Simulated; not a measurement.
# Ru2SmSi2, PBE: a self-consistent calculation at fixed positions

Program: an electronic-structure code (development build), plane waves with its own PAW datasets. The cell is a known structure type with other elements put in, at an estimated volume. It was generated, and needn't be a real material.

## Input

Lengths are in Å, energies in eV and positions fractional. Keys for the starting density, mixing and convergence are left out.

```yaml
crystal:
  lattice:
    - [0.0, 4.101101, 0.0]
    - [4.101101, 0.0, 0.0]
    - [2.05055, 2.05055, -4.85636]
  atoms:
    - { symbol: Ru, position: [0.75, 0.25, 0.5] }
    - { symbol: Ru, position: [0.25, 0.75, 0.5] }
    - { symbol: Sm, position: [0.0, 0.0, 0.0] }
    - { symbol: Si, position: [0.38, 0.38, 0.24] }
    - { symbol: Si, position: [0.62, 0.62, 0.76] }
kpoints:
  mp_grid: { grid: [5, 5, 4], shift: [0.0, 0.0, 0.0] }
magnetization:
  spin_polarized: false
scf:
  occupations: { method: fermi_dirac, width: 0.0627 }
  lower_state_search: "off"
hamiltonian:
  pseudopotentials: { kind: paw }
  xc: pbe
basis:
  ecutwfc: 420
```

## Result

- Free energy: -21272.9359 eV per cell, -4254.5872 eV per atom (its zero depends on the PAW datasets)
- Energy extrapolated to zero smearing: -21272.7835 eV per cell
- Valence electrons: 56
- k-points at the start of the run: 33
- Spin: not polarised

Electrons near each atom are the smooth valence density's integral over a sphere (radii in Å: Ru 1.40, Sm 1.40, Si 1.40). The spheres may overlap, only waves up to 11 Å⁻¹ are summed, and the values aren't ionic charges.

| Atom | Electrons |
|---|---|
| Ru 1 | 15.43 |
| Ru 2 | 15.43 |
| Sm 3 | 13.74 |
| Si 4 | 4.01 |
| Si 5 | 4.01 |

Long-wave Fourier components of the smooth valence density, as its integral over the cell times exp(-iG·r), in electrons:

| h k l | d, Å | Re | Im |
|---|---|---|---|
| 0 0 1 | 4.856 | -13.7 | 0.00 |
| 0 1 0 | 3.778 | 7.87 | 0.00 |
| 0 1 1 | 3.778 | 7.87 | 0.00 |
| 1 0 0 | 3.778 | 7.87 | 0.00 |
| 1 0 1 | 3.778 | 7.87 | 0.00 |
| 1 1 1 | 2.900 | -8.42 | 0.00 |
| 1 -1 0 | 2.900 | -8.42 | 0.00 |
| 0 1 2 | 2.541 | 7.96 | 0.00 |
| 0 1 -1 | 2.541 | 7.96 | 0.00 |
| 1 0 2 | 2.541 | 7.96 | 0.00 |
| 1 0 -1 | 2.541 | 7.96 | 0.00 |
| 1 1 0 | 2.490 | 22.8 | 0.00 |
| 1 1 2 | 2.490 | 22.8 | 0.00 |
| 1 -1 1 | 2.490 | 22.8 | 0.00 |

This state isn't known to be the ground state.
